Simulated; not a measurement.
# Mo2Co6, r2SCAN: a self-consistent calculation at fixed positions

Program: an electronic-structure code (development build), plane waves with its own PAW datasets. The cell matches entry 2310283 of the Crystallography Open Database, at 1.023 times its volume per atom.

## Input

Lengths are in Å, energies in eV and positions fractional. Keys for the starting density, mixing and convergence are left out.

```yaml
crystal:
  lattice:
    - [5.16285, 0.0, 0.0]
    - [-2.581425, 4.471162, 0.0]
    - [0.0, 0.0, 4.143277]
  atoms:
    - { symbol: Mo, position: [0.3333, 0.6667, 0.25] }
    - { symbol: Mo, position: [0.6666, 0.3333, 0.75] }
    - { symbol: Co, position: [0.8373, 0.6746, 0.25] }
    - { symbol: Co, position: [0.1627, 0.8373, 0.75] }
    - { symbol: Co, position: [0.3254, 0.1627, 0.25] }
    - { symbol: Co, position: [0.1627, 0.3254, 0.75] }
    - { symbol: Co, position: [0.8373, 0.1627, 0.25] }
    - { symbol: Co, position: [0.6746, 0.8373, 0.75] }
kpoints:
  mp_grid: { grid: [4, 4, 4], shift: [0.0, 0.0, 0.0] }
magnetization:
  spin_polarized: false
scf:
  occupations: { method: fermi_dirac }
  lower_state_search: "off"
hamiltonian:
  pseudopotentials: { kind: paw }
  xc: r2scan
basis:
  ecutwfc: 500
```

## Result

- Free energy: -40722.9805 eV per cell, -5090.3726 eV per atom (its zero depends on the PAW datasets)
- Energy extrapolated to zero smearing: -40722.8444 eV per cell
- Valence electrons: 130
- k-points at the start of the run: 21
- Spin: not polarised

Electrons near each atom are the smooth valence density's integral over a sphere (radii in Å: Mo 1.40, Co 1.39). The spheres may overlap, only waves up to 11 Å⁻¹ are summed, and the values aren't ionic charges.

| Atom | Electrons |
|---|---|
| Mo 1 | 12.87 |
| Mo 2 | 12.87 |
| Co 3 | 17.10 |
| Co 4 | 17.10 |
| Co 5 | 17.10 |
| Co 6 | 17.10 |
| Co 7 | 17.10 |
| Co 8 | 17.10 |

Long-wave Fourier components of the smooth valence density, as its integral over the cell times exp(-iG·r), in electrons:

| h k l | d, Å | Re | Im |
|---|---|---|---|
| 0 1 0 | 4.471 | 6.79 | 0.00 |
| 1 0 0 | 4.471 | 6.78 | 0.00 |
| 1 -1 0 | 4.471 | 6.78 | 0.00 |
| 0 1 1 | 3.039 | -7.32 | 0.00 |
| 0 1 -1 | 3.039 | 7.32 | 0.00 |
| 1 0 1 | 3.039 | 7.33 | 0.00 |
| 1 0 -1 | 3.039 | -7.33 | 0.00 |
| 1 -1 1 | 3.039 | -7.33 | 0.00 |
| 1 -1 -1 | 3.039 | 7.33 | 0.00 |
| 1 1 0 | 2.581 | -10.2 | 0.00 |
| 1 -2 0 | 2.581 | -10.2 | 0.00 |
| 2 -1 0 | 2.581 | -10.2 | 0.01 |
| 0 2 0 | 2.236 | -36.4 | 0.00 |
| 2 0 0 | 2.236 | -36.4 | 0.00 |

This state isn't known to be the ground state.
